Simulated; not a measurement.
# Bi3Pt3, a composed functional: a self-consistent calculation at fixed positions

Program: an electronic-structure code (development build), plane waves with its own PAW datasets. The cell is a known structure type with other elements put in, at an estimated volume. It was generated, and needn't be a real material.

## Input

Lengths are in Å, energies in eV and positions fractional. Keys for the starting density, mixing and convergence are left out.

```yaml
crystal:
  lattice:
    - [2.821052, 4.886203, 0.0]
    - [-2.821052, 4.886203, 0.0]
    - [0.0, 0.0, 4.669709]
  atoms:
    - { symbol: Bi, position: [0.5, 0.5, 0.0] }
    - { symbol: Bi, position: [0.5, 0.0, 0.0] }
    - { symbol: Bi, position: [0.0, 0.5, 0.0] }
    - { symbol: Pt, position: [0.0, 0.0, 0.0] }
    - { symbol: Pt, position: [0.3333, 0.3334, 0.5] }
    - { symbol: Pt, position: [0.6666, 0.6667, 0.5] }
kpoints:
  mp_grid: { grid: [4, 4, 4], shift: [0.0, 0.0, 0.0] }
magnetization:
  spin_polarized: false
scf:
  occupations: { method: fermi_dirac }
  lower_state_search: "off"
hamiltonian:
  pseudopotentials: { kind: paw }
  xc: { exchange: { rpbe: 0.39, pbe: 0.61 }, correlation: pbe }
basis:
  ecutwfc: 420
```

## Result

- Free energy: -74787.0714 eV per cell, -12464.5119 eV per atom (its zero depends on the PAW datasets)
- Energy extrapolated to zero smearing: -74787.0282 eV per cell
- Valence electrons: 99
- k-points at the start of the run: 21
- Spin: not polarised

Electrons near each atom are the smooth valence density's integral over a sphere (radii in Å: Bi 1.40, Pt 1.40). The spheres may overlap, only waves up to 11 Å⁻¹ are summed, and the values aren't ionic charges.

| Atom | Electrons |
|---|---|
| Bi 1 | 13.19 |
| Bi 2 | 13.19 |
| Bi 3 | 13.19 |
| Pt 4 | 17.06 |
| Pt 5 | 17.00 |
| Pt 6 | 17.00 |

Long-wave Fourier components of the smooth valence density, as its integral over the cell times exp(-iG·r), in electrons:

| h k l | d, Å | Re | Im |
|---|---|---|---|
| 0 1 0 | 4.886 | -11.3 | 0.00 |
| 1 0 0 | 4.886 | -11.3 | 0.00 |
| 1 1 0 | 4.886 | -11.3 | 0.00 |
| 0 0 1 | 4.670 | 18.7 | 0.00 |
| 0 1 1 | 3.376 | 15.2 | 0.00 |
| 0 1 -1 | 3.376 | 15.2 | 0.00 |
| 1 0 1 | 3.376 | 15.2 | 0.00 |
| 1 0 -1 | 3.376 | 15.2 | 0.00 |
| 1 1 1 | 3.376 | 15.2 | 0.00 |
| 1 1 -1 | 3.376 | 15.2 | 0.00 |
| 1 -1 0 | 2.821 | 23.4 | 0.01 |
| 1 2 0 | 2.821 | 23.4 | -0.01 |
| 2 1 0 | 2.821 | 23.4 | 0.01 |
| 0 2 0 | 2.443 | 18.3 | 0.01 |

This state isn't known to be the ground state.
